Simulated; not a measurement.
# Pr2Te2, PBE: a self-consistent calculation at fixed positions

Program: an electronic-structure code (development build), plane waves with its own PAW datasets. The cell is strained, with displaced atoms. It was generated, and needn't be a real material.

## Input

Lengths are in Å, energies in eV and positions fractional. Keys for the starting density, mixing and convergence are left out.

```yaml
crystal:
  lattice:
    - [-3.230117, 6.567527, 3.229243]
    - [3.147148, 0.012724, 3.120825]
    - [3.170425, 3.259194, -0.010553]
  atoms:
    - { symbol: Pr, position: [0.994914, 0.970519, 0.99319] }
    - { symbol: Pr, position: [0.500704, 0.519252, 0.006791] }
    - { symbol: Te, position: [0.248486, 0.735036, 0.502224] }
    - { symbol: Te, position: [0.728376, 0.257411, 0.486661] }
kpoints:
  mp_grid: { grid: [3, 5, 5], shift: [0.0, 0.0, 0.5] }
magnetization:
  spin_polarized: false
scf:
  occupations: { method: fermi_dirac }
  lower_state_search: "off"
hamiltonian:
  pseudopotentials: { kind: paw }
  xc: pbe
basis:
  ecutwfc: 420
```

## Result

- Free energy: -27833.6931 eV per cell, -6958.4233 eV per atom (its zero depends on the PAW datasets)
- Energy extrapolated to zero smearing: -27833.1872 eV per cell
- Valence electrons: 58
- k-points at the start of the run: 38
- Spin: not polarised

Electrons near each atom are the smooth valence density's integral over a sphere (radii in Å: Pr 1.40, Te 1.40). The spheres may overlap, only waves up to 11 Å⁻¹ are summed, and the values aren't ionic charges.

| Atom | Electrons |
|---|---|
| Pr 1 | 10.40 |
| Pr 2 | 10.45 |
| Te 3 | 14.24 |
| Te 4 | 14.26 |

Long-wave Fourier components of the smooth valence density, as its integral over the cell times exp(-iG·r), in electrons:

| h k l | d, Å | Re | Im |
|---|---|---|---|
| 1 0 0 | 7.487 | -1.84 | 0.27 |
| 1 0 1 | 3.905 | 2.53 | 1.22 |
| 0 1 1 | 3.818 | 0.37 | 2.96 |
| 0 1 0 | 3.784 | -1.67 | 2.24 |
| 2 0 0 | 3.743 | -7.33 | -2.82 |
| 0 0 1 | 3.696 | -7.69 | -0.78 |
| 1 1 1 | 3.678 | -7.86 | -2.26 |
| 1 -1 0 | 3.659 | -7.63 | -1.34 |
| 2 0 1 | 3.268 | 32.1 | 3.90 |
| 1 -1 -1 | 3.179 | 31.5 | 0.06 |
| 1 1 0 | 3.152 | 31.2 | 2.42 |
| 2 1 1 | 2.950 | 1.75 | 2.96 |
| 2 -1 0 | 2.945 | 3.60 | -0.86 |
| 1 0 -1 | 2.930 | 0.26 | -0.27 |

This state isn't known to be the ground state.
